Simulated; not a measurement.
# B6Th, r2SCAN: a self-consistent calculation at fixed positions

Program: an electronic-structure code (development build), plane waves with its own PAW datasets. The cell is a known structure type with other elements put in, then strained and with its atoms displaced. It was generated, and needn't be a real material.

## Input

Lengths are in Å, energies in eV and positions fractional. Keys for the starting density, mixing and convergence are left out.

```yaml
crystal:
  lattice:
    - [4.204798, 0.006123, 0.004092]
    - [0.006123, 4.208403, 0.000142]
    - [0.004092, 0.000142, 4.217898]
  atoms:
    - { symbol: B, position: [0.194323, 0.497698, 0.515697] }
    - { symbol: B, position: [0.503774, 0.228986, 0.4912] }
    - { symbol: B, position: [0.798726, 0.510907, 0.491702] }
    - { symbol: B, position: [0.485265, 0.800054, 0.506233] }
    - { symbol: B, position: [0.504972, 0.500222, 0.230588] }
    - { symbol: B, position: [0.509791, 0.50875, 0.803582] }
    - { symbol: Th, position: [0.005003, 0.978859, 0.002799] }
kpoints:
  mp_grid: { grid: [4, 4, 4], shift: [0.5, 0.0, 0.5] }
magnetization:
  spin_polarized: false
scf:
  occupations: { method: gaussian, width: 0.0646 }
  lower_state_search: "off"
hamiltonian:
  pseudopotentials: { kind: paw }
  xc: r2scan
basis:
  ecutwfc: 500
```

## Result

- Free energy: -14186.6176 eV per cell, -2026.6597 eV per atom (its zero depends on the PAW datasets)
- Energy extrapolated to zero smearing: -14186.6145 eV per cell
- Valence electrons: 30
- k-points at the start of the run: 32
- Spin: not polarised

Electrons near each atom are the smooth valence density's integral over a sphere (radii in Å: B 1.15, Th 1.40). The spheres may overlap, only waves up to 11 Å⁻¹ are summed, and the values aren't ionic charges.

| Atom | Electrons |
|---|---|
| B 1 | 3.56 |
| B 2 | 3.68 |
| B 3 | 3.66 |
| B 4 | 3.48 |
| B 5 | 3.75 |
| B 6 | 3.42 |
| Th 7 | 8.46 |

Long-wave Fourier components of the smooth valence density, as its integral over the cell times exp(-iG·r), in electrons:

| h k l | d, Å | Re | Im |
|---|---|---|---|
| 0 0 1 | 4.218 | -0.88 | -0.16 |
| 0 1 0 | 4.208 | -0.96 | 1.01 |
| 1 0 0 | 4.205 | -0.50 | -0.12 |
| 1 0 1 | 2.981 | 5.13 | 0.08 |
| 0 1 1 | 2.979 | 5.01 | 0.52 |
| 0 1 -1 | 2.979 | 5.41 | 0.56 |
| 1 1 0 | 2.979 | 4.99 | 0.22 |
| 1 0 -1 | 2.975 | 4.76 | -0.11 |
| 1 -1 0 | 2.970 | 4.84 | -0.86 |
| 1 1 1 | 2.435 | 3.75 | 0.01 |
| 1 1 -1 | 2.432 | 3.66 | 0.30 |
| 1 -1 1 | 2.430 | 3.45 | -0.39 |
| 1 -1 -1 | 2.427 | 4.01 | -0.09 |
| 0 0 2 | 2.109 | 2.80 | 0.21 |

This state isn't known to be the ground state.
